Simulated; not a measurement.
# BaSb2O6, a composed functional: a self-consistent calculation at fixed positions

Program: an electronic-structure code (development build), plane waves with its own PAW datasets. The cell is disordered. It was generated, and needn't be a real material.

## Input

Lengths are in Å, energies in eV and positions fractional. Keys for the starting density, mixing and convergence are left out.

```yaml
crystal:
  lattice:
    - [5.589609, -0.555034, 0.134477]
    - [-0.616678, 4.635634, 1.091611]
    - [0.662402, 0.715656, 6.166474]
  atoms:
    - { symbol: Ba, position: [0.893601, 0.751912, 0.436539] }
    - { symbol: Sb, position: [0.828107, 0.054346, 0.868594] }
    - { symbol: Sb, position: [0.392717, 0.568207, 0.182067] }
    - { symbol: O, position: [0.010677, 0.410218, 0.048975] }
    - { symbol: O, position: [0.476604, 0.202124, 0.710177] }
    - { symbol: O, position: [0.232483, 0.128258, 0.984013] }
    - { symbol: O, position: [0.423511, 0.048827, 0.461761] }
    - { symbol: O, position: [0.374148, 0.54829, 0.772729] }
    - { symbol: O, position: [0.177971, 0.81777, 0.823018] }
kpoints:
  mp_grid: { grid: [4, 4, 3], shift: [0.5, 0.0, 0.0] }
magnetization:
  spin_polarized: false
scf:
  occupations: { method: fermi_dirac }
  lower_state_search: "off"
hamiltonian:
  pseudopotentials: { kind: paw }
  xc: { exchange: pbe, correlation: none }
basis:
  ecutwfc: 420
```

## Result

- Free energy: -22027.3061 eV per cell, -2447.4785 eV per atom (its zero depends on the PAW datasets)
- Energy extrapolated to zero smearing: -22027.2015 eV per cell
- Valence electrons: 76
- k-points at the start of the run: 24
- Spin: not polarised

Electrons near each atom are the smooth valence density's integral over a sphere (radii in Å: Ba 1.40, Sb 1.40, O 0.95). The spheres may overlap, only waves up to 11 Å⁻¹ are summed, and the values aren't ionic charges.

| Atom | Electrons |
|---|---|
| Ba 1 | 7.32 |
| Sb 2 | 12.91 |
| Sb 3 | 12.77 |
| O 4 | 5.40 |
| O 5 | 5.33 |
| O 6 | 5.35 |
| O 7 | 5.32 |
| O 8 | 5.29 |
| O 9 | 5.30 |

Long-wave Fourier components of the smooth valence density, as the integral over the cell of the density times exp(-iG·r), in electrons:

| h k l | d, Å | Re | Im |
|---|---|---|---|
| 0 0 1 | 5.788 | 14.4 | 8.35 |
| 1 0 0 | 5.370 | -4.19 | -10.5 |
| 1 0 1 | 4.409 | 3.77 | -1.60 |
| 0 1 0 | 4.376 | 3.41 | -0.27 |
| 0 1 1 | 4.312 | 4.54 | 8.79 |
| 1 -1 0 | 3.960 | 4.14 | 8.07 |
| 1 0 -1 | 3.590 | 11.1 | -6.92 |
| 1 -1 -1 | 3.571 | -0.56 | 19.7 |
| 1 1 1 | 3.186 | 3.04 | 2.86 |
| 1 -1 1 | 3.031 | 6.11 | 12.3 |
| 1 1 0 | 3.015 | 8.28 | 10.5 |
| 0 1 -1 | 3.010 | -7.73 | -17.2 |
| 0 1 2 | 2.948 | 7.63 | 12.6 |
| 0 0 2 | 2.894 | -3.05 | 6.94 |

This state isn't known to be the ground state.
